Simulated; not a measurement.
# Ba2Cr2S4, PBE +U: a self-consistent calculation at fixed positions

Program: an electronic-structure code (development build), plane waves with its own PAW datasets. The cell is strained, with displaced atoms. It was generated, and needn't be a real material.

## Input

Lengths are in Å, energies in eV and positions fractional. Keys for the starting density, mixing and convergence are left out.

```yaml
crystal:
  lattice:
    - [4.313421, 0.023205, 0.057019]
    - [0.026113, 4.845309, 0.00091]
    - [0.126372, 0.001793, 9.300056]
  atoms:
    - { symbol: Ba, position: [0.23523, 0.759474, 0.323488] }
    - { symbol: Ba, position: [0.732183, 0.246546, 0.67962] }
    - { symbol: Cr, position: [0.746798, 0.25544, 0.093892], spin: 3.0 }
    - { symbol: Cr, position: [0.252259, 0.744746, 0.912338], spin: -3.0 }
    - { symbol: S, position: [0.757079, 0.75423, 0.067056] }
    - { symbol: S, position: [0.246606, 0.241024, 0.952993] }
    - { symbol: S, position: [0.739755, 0.23954, 0.34753] }
    - { symbol: S, position: [0.240717, 0.747666, 0.651235] }
kpoints:
  mp_grid: { grid: [4, 4, 2], shift: [0.0, 0.0, 0.0] }
magnetization:
  spin_polarized: true
scf:
  occupations: { method: fermi_dirac }
hamiltonian:
  pseudopotentials: { kind: paw }
  xc: pbe
  hubbard:
    projectors: all-electron-ortho-atomic
    sites:
      - { species: Cr, l: d, u_eff: 5.68 }
      - { species: S, l: p, u_eff: 0.0 }
    v: [{ species: [Cr, S], l: [d, p], v: 0.25, r_cut: 2.832 }]
basis:
  ecutwfc: 420
```

## Result

- Free energy: -22268.9946 eV per cell, -2783.6243 eV per atom (its zero depends on the PAW datasets)
- Energy extrapolated to zero smearing: -22268.9932 eV per cell
- Valence electrons: 72
- k-points at the start of the run: 20
- Spin: collinear
- Total spin moment of the cell: about 0.0 μB

Electrons near each atom are the smooth valence density's integral over a sphere (radii in Å: Ba 1.40, Cr 1.40, S 1.32). The spheres may overlap, only waves up to 11 Å⁻¹ are summed, and the values aren't ionic charges. The spin moments are the program's own, from other spheres that don't overlap.

| Atom | Electrons | Spin moment, μB |
|---|---|---|
| Ba 1 | 7.37 | 0.01 |
| Ba 2 | 7.35 | 0.00 |
| Cr 3 | 13.18 | 3.37 |
| Cr 4 | 13.08 | -3.46 |
| S 5 | 5.50 | -0.02 |
| S 6 | 5.50 | 0.04 |
| S 7 | 5.40 | -0.03 |
| S 8 | 5.38 | 0.04 |

Long-wave Fourier components of the smooth valence density, as its integral over the cell times exp(-iG·r), in electrons:

| h k l | d, Å | Re | Im |
|---|---|---|---|
| 0 0 1 | 9.298 | 18.6 | -1.06 |
| 0 1 0 | 4.845 | 0.33 | 0.01 |
| 0 0 2 | 4.649 | 5.67 | -1.06 |
| 1 0 0 | 4.312 | -0.25 | -0.02 |
| 0 1 1 | 4.297 | -6.60 | -0.49 |
| 0 1 -1 | 4.296 | 5.33 | 0.35 |
| 1 0 1 | 3.953 | 11.5 | -0.84 |
| 1 0 -1 | 3.872 | -11.5 | 0.27 |
| 0 1 2 | 3.355 | -14.7 | 0.79 |
| 0 1 -2 | 3.354 | 14.0 | -0.08 |
| 1 1 0 | 3.239 | 27.4 | 1.30 |
| 1 0 2 | 3.204 | 22.0 | -1.07 |
| 1 -1 0 | 3.204 | -27.1 | -1.29 |
| 1 0 -2 | 3.120 | -21.4 | -1.54 |

This state isn't known to be the ground state.
